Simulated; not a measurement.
# Mg4B16Os11Se, a composed functional: a self-consistent calculation at fixed positions

Program: an electronic-structure code (development build), plane waves with its own PAW datasets. The cell is a crystal's, with a point defect. It was generated, and needn't be a real material.

## Input

Lengths are in Å, energies in eV and positions fractional. Keys for the starting density, mixing and convergence are left out.

```yaml
crystal:
  lattice:
    - [5.838402, 0.049971, -0.006402]
    - [1.408738, -5.933655, 0.020727]
    - [2.929924, 0.061729, -9.621365]
  atoms:
    - { symbol: Mg, position: [0.251089, 0.004896, 0.998633] }
    - { symbol: Mg, position: [0.751969, 0.993596, 0.996409] }
    - { symbol: Mg, position: [0.0148, 0.994254, 0.502885] }
    - { symbol: Mg, position: [0.495213, 0.994323, 0.498242] }
    - { symbol: B, position: [0.12615, 0.691074, 0.883139] }
    - { symbol: B, position: [0.640655, 0.686404, 0.890899] }
    - { symbol: B, position: [0.22082, 0.315253, 0.39264] }
    - { symbol: B, position: [0.718554, 0.305701, 0.392341] }
    - { symbol: B, position: [0.379352, 0.308172, 0.105167] }
    - { symbol: B, position: [0.86332, 0.315642, 0.109738] }
    - { symbol: B, position: [0.267856, 0.68245, 0.613335] }
    - { symbol: B, position: [0.774133, 0.681462, 0.609314] }
    - { symbol: B, position: [0.315465, 0.255009, 0.753151] }
    - { symbol: B, position: [0.815696, 0.24105, 0.756777] }
    - { symbol: B, position: [0.177933, 0.746768, 0.243128] }
    - { symbol: B, position: [0.690539, 0.746701, 0.243262] }
    - { symbol: Os, position: [0.133376, 0.961322, 0.751514] }
    - { symbol: Os, position: [0.622228, 0.965471, 0.749975] }
    - { symbol: Os, position: [0.360489, 0.026673, 0.239319] }
    - { symbol: Os, position: [0.871879, 0.023237, 0.247865] }
    - { symbol: B, position: [0.46206, 0.684988, 0.747242] }
    - { symbol: B, position: [0.95179, 0.688195, 0.755849] }
    - { symbol: B, position: [0.031006, 0.321928, 0.246807] }
    - { symbol: B, position: [0.547513, 0.314925, 0.246981] }
    - { symbol: Os, position: [0.399223, 0.614283, 0.401578] }
    - { symbol: Os, position: [0.893352, 0.609862, 0.37818] }
    - { symbol: Os, position: [0.433007, 0.410344, 0.888652] }
    - { symbol: Os, position: [0.927673, 0.394092, 0.904458] }
    - { symbol: Os, position: [0.08354, 0.411275, 0.611042] }
    - { symbol: Os, position: [0.607594, 0.409754, 0.603281] }
    - { symbol: Se, position: [0.043837, 0.598084, 0.103388] }
    - { symbol: Os, position: [0.561092, 0.606439, 0.10013] }
kpoints:
  mp_grid: { grid: [4, 3, 2], shift: [0.0, 0.5, 0.0] }
magnetization:
  spin_polarized: false
scf:
  occupations: { method: fermi_dirac }
  lower_state_search: "off"
hamiltonian:
  pseudopotentials: { kind: paw }
  xc: { exchange: rpw86, correlation: vwn5 }
basis:
  ecutwfc: 420
```

## Result

- Free energy: -142959.3183 eV per cell, -4467.4787 eV per atom (its zero depends on the PAW datasets)
- Energy extrapolated to zero smearing: -142959.1899 eV per cell
- Valence electrons: 280
- k-points at the start of the run: 14
- Spin: not polarised

Electrons near each atom are the smooth valence density's integral over a sphere (radii in Å: Mg 1.40, B 1.15, Os 1.40, Se 1.40). The spheres may overlap, only waves up to 11 Å⁻¹ are summed, and the values aren't ionic charges.

| Atom | Electrons |
|---|---|
| Mg 1 | 9.27 |
| Mg 2 | 9.29 |
| Mg 3 | 9.21 |
| Mg 4 | 9.21 |
| B 5 | 3.32 |
| B 6 | 3.41 |
| B 7 | 3.06 |
| B 8 | 3.22 |
| B 9 | 3.17 |
| B 10 | 3.40 |
| B 11 | 3.43 |
| B 12 | 3.35 |
| B 13 | 3.33 |
| B 14 | 3.32 |
| B 15 | 3.38 |
| B 16 | 3.51 |
| Os 17 | 15.47 |
| Os 18 | 15.41 |
| Os 19 | 15.29 |
| Os 20 | 15.41 |
| B 21 | 3.49 |
| B 22 | 3.44 |
| B 23 | 3.31 |
| B 24 | 3.20 |
| Os 25 | 15.26 |
| Os 26 | 15.46 |
| Os 27 | 15.46 |
| Os 28 | 15.47 |
| Os 29 | 15.37 |
| Os 30 | 15.40 |
| Se 31 | 15.71 |
| Os 32 | 15.48 |

Long-wave Fourier components of the smooth valence density, as its integral over the cell times exp(-iG·r), in electrons:

| h k l | d, Å | Re | Im |
|---|---|---|---|
| 0 0 1 | 9.618 | 3.46 | 0.41 |
| 0 1 0 | 5.945 | -10.8 | 6.77 |
| 1 0 1 | 5.464 | 3.13 | -1.53 |
| 1 0 0 | 5.452 | 1.89 | 2.11 |
| 0 1 -1 | 5.074 | -18.1 | -0.78 |
| 0 1 1 | 5.040 | 17.3 | -3.03 |
| 0 0 2 | 4.809 | -6.54 | -2.28 |
| 1 1 0 | 4.534 | -1.25 | -5.36 |
| 1 1 1 | 4.529 | -3.40 | 3.71 |
| 1 0 2 | 4.265 | -1.84 | -1.88 |
| 1 0 -1 | 4.249 | 0.40 | 4.02 |
| 1 1 -1 | 3.776 | -3.36 | -1.99 |
| 1 1 2 | 3.766 | 0.40 | 0.16 |
| 0 1 -2 | 3.753 | -27.3 | -2.42 |

This state isn't known to be the ground state.
